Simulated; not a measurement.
# La2Fe2O6Yb2Cu2Ga6, PBE: a self-consistent calculation at fixed positions

Program: an electronic-structure code (development build), plane waves with its own PAW datasets. The cell is a stack of two films. It was generated, and needn't be a real material.

## Input

Lengths are in Å, energies in eV and positions fractional. Keys for the starting density, mixing and convergence are left out.

```yaml
crystal:
  lattice:
    - [4.93228, 0.006104, 0.003304]
    - [-0.038986, -8.253919, -0.020934]
    - [0.006025, 0.022896, 8.952904]
  atoms:
    - { symbol: La, position: [0.505583, 0.050673, 0.093924] }
    - { symbol: La, position: [0.499713, 0.552234, 0.099828] }
    - { symbol: Fe, position: [0.006802, 0.797522, 0.102636] }
    - { symbol: Fe, position: [0.998121, 0.301857, 0.107787] }
    - { symbol: O, position: [0.005649, 0.059721, 0.139909] }
    - { symbol: O, position: [0.730639, 0.330777, 0.257826] }
    - { symbol: O, position: [0.272375, 0.766771, 0.258913] }
    - { symbol: O, position: [0.991485, 0.540981, 0.059144] }
    - { symbol: O, position: [0.77861, 0.775057, 0.295142] }
    - { symbol: O, position: [0.220519, 0.333563, 0.291699] }
    - { symbol: Yb, position: [0.906129, 0.364873, 0.596035] }
    - { symbol: Yb, position: [0.91543, 0.861037, 0.598657] }
    - { symbol: Cu, position: [0.406707, 0.616174, 0.467518] }
    - { symbol: Cu, position: [0.416805, 0.131662, 0.709676] }
    - { symbol: Ga, position: [0.419747, 0.878345, 0.865702] }
    - { symbol: Ga, position: [0.920489, 0.122526, 0.855222] }
    - { symbol: Ga, position: [0.928683, 0.610628, 0.857915] }
    - { symbol: Ga, position: [0.418353, 0.377334, 0.866925] }
    - { symbol: Ga, position: [0.421219, 0.119428, 0.468599] }
    - { symbol: Ga, position: [0.408325, 0.616753, 0.706675] }
kpoints:
  mp_grid: { grid: [4, 2, 2], shift: [0.5, 0.0, 0.5] }
magnetization:
  spin_polarized: false
scf:
  occupations: { method: fermi_dirac }
  lower_state_search: "off"
hamiltonian:
  pseudopotentials: { kind: paw }
  xc: pbe
basis:
  ecutwfc: 420
```

## Result

- Free energy: -88400.5761 eV per cell, -4420.0288 eV per atom (its zero depends on the PAW datasets)
- Energy extrapolated to zero smearing: -88400.2355 eV per cell
- Valence electrons: 254
- k-points at the start of the run: 8
- Spin: not polarised

Electrons near each atom are the smooth valence density's integral over a sphere (radii in Å: La 1.40, Fe 1.40, O 0.95, Yb 1.40, Cu 1.40, Ga 1.40). The spheres may overlap, only waves up to 11 Å⁻¹ are summed, and the values aren't ionic charges.

| Atom | Electrons |
|---|---|
| La 1 | 8.29 |
| La 2 | 8.32 |
| Fe 3 | 15.68 |
| Fe 4 | 16.01 |
| O 5 | 5.56 |
| O 6 | 5.48 |
| O 7 | 5.47 |
| O 8 | 5.69 |
| O 9 | 5.40 |
| O 10 | 5.42 |
| Yb 11 | 21.87 |
| Yb 12 | 21.86 |
| Cu 13 | 18.34 |
| Cu 14 | 18.70 |
| Ga 15 | 12.18 |
| Ga 16 | 11.88 |
| Ga 17 | 12.24 |
| Ga 18 | 12.20 |
| Ga 19 | 11.85 |
| Ga 20 | 12.33 |

Long-wave Fourier components of the smooth valence density, as its integral over the cell times exp(-iG·r), in electrons:

| h k l | d, Å | Re | Im |
|---|---|---|---|
| 0 0 1 | 8.953 | 2.01 | 28.0 |
| 0 1 0 | 8.254 | -7.14 | -0.80 |
| 0 1 -1 | 6.084 | -3.44 | -9.47 |
| 0 1 1 | 6.053 | 8.88 | 3.36 |
| 1 0 0 | 4.932 | 11.1 | -8.51 |
| 0 0 2 | 4.476 | 1.68 | -38.2 |
| 1 0 1 | 4.322 | 18.1 | -13.9 |
| 1 0 -1 | 4.318 | 20.3 | 13.2 |
| 1 -1 0 | 4.245 | -3.15 | -0.36 |
| 1 1 0 | 4.223 | 1.49 | 2.55 |
| 0 2 0 | 4.127 | -19.1 | -1.86 |
| 0 1 -2 | 3.943 | -3.85 | 14.0 |
| 0 1 2 | 3.927 | -12.6 | 3.42 |
| 1 -1 1 | 3.841 | 3.58 | -7.30 |

This state isn't known to be the ground state.
